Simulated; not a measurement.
# Zn2C2O6, PBE: a self-consistent calculation at fixed positions

Program: an electronic-structure code (development build), plane waves with its own PAW datasets. The cell is strained, with displaced atoms. It was generated, and needn't be a real material.

## Input

Lengths are in Å, energies in eV and positions fractional. Keys for the starting density, mixing and convergence are left out.

```yaml
crystal:
  lattice:
    - [4.497032, 0.035593, 0.008489]
    - [-2.217692, 4.079569, 0.026555]
    - [-2.229103, 1.386274, 4.964073]
  atoms:
    - { symbol: Zn, position: [0.998654, 0.004834, 0.005035] }
    - { symbol: Zn, position: [0.492365, 0.496427, 0.499437] }
    - { symbol: C, position: [0.24755, 0.745281, 0.752704] }
    - { symbol: C, position: [0.743966, 0.252683, 0.246049] }
    - { symbol: O, position: [0.524732, 0.746029, 0.752388] }
    - { symbol: O, position: [0.24811, 0.025803, 0.749033] }
    - { symbol: O, position: [0.971081, 0.465451, 0.753156] }
    - { symbol: O, position: [0.472162, 0.251433, 0.253671] }
    - { symbol: O, position: [0.75859, 0.980947, 0.256102] }
    - { symbol: O, position: [0.022534, 0.521132, 0.246198] }
kpoints:
  mp_grid: { grid: [5, 5, 4], shift: [0.5, 0.5, 0.5] }
magnetization:
  spin_polarized: false
scf:
  occupations: { method: fermi_dirac }
  lower_state_search: "off"
hamiltonian:
  pseudopotentials: { kind: paw }
  xc: pbe
basis:
  ecutwfc: 420
```

## Result

- Free energy: -10543.3719 eV per cell, -1054.3372 eV per atom (its zero depends on the PAW datasets)
- Energy extrapolated to zero smearing: -10543.3719 eV per cell
- Valence electrons: 68
- k-points at the start of the run: 50
- Spin: not polarised

Electrons near each atom are the smooth valence density's integral over a sphere (radii in Å: Zn 1.40, C 1.06, O 0.95). The spheres may overlap, only waves up to 11 Å⁻¹ are summed, and the values aren't ionic charges.

| Atom | Electrons |
|---|---|
| Zn 1 | 11.53 |
| Zn 2 | 11.51 |
| C 3 | 6.02 |
| C 4 | 6.24 |
| O 5 | 6.05 |
| O 6 | 5.99 |
| O 7 | 5.97 |
| O 8 | 6.08 |
| O 9 | 6.03 |
| O 10 | 6.01 |

Long-wave Fourier components of the smooth valence density, as the integral over the cell of the density times exp(-iG·r), in electrons:

| h k l | d, Å | Re | Im |
|---|---|---|---|
| 0 0 1 | 4.958 | 0.07 | -0.35 |
| 0 1 0 | 3.934 | -0.23 | -1.14 |
| 1 0 0 | 3.844 | 0.31 | -0.27 |
| 1 -1 -1 | 3.791 | -0.11 | 0.49 |
| 0 1 1 | 3.611 | 6.32 | -0.24 |
| 1 0 -1 | 3.486 | 7.09 | 0.79 |
| 1 -1 0 | 3.459 | 7.13 | 0.71 |
| 0 1 -1 | 2.733 | 24.9 | 0.34 |
| 1 0 1 | 2.727 | 25.3 | 0.00 |
| 1 -1 -2 | 2.702 | 25.0 | 0.69 |
| 0 0 2 | 2.479 | -11.4 | 0.06 |
| 0 1 2 | 2.425 | 0.08 | -0.17 |
| 1 0 -2 | 2.368 | 0.05 | 0.45 |
| 1 -1 1 | 2.364 | -0.46 | -0.14 |

This state isn't known to be the ground state.
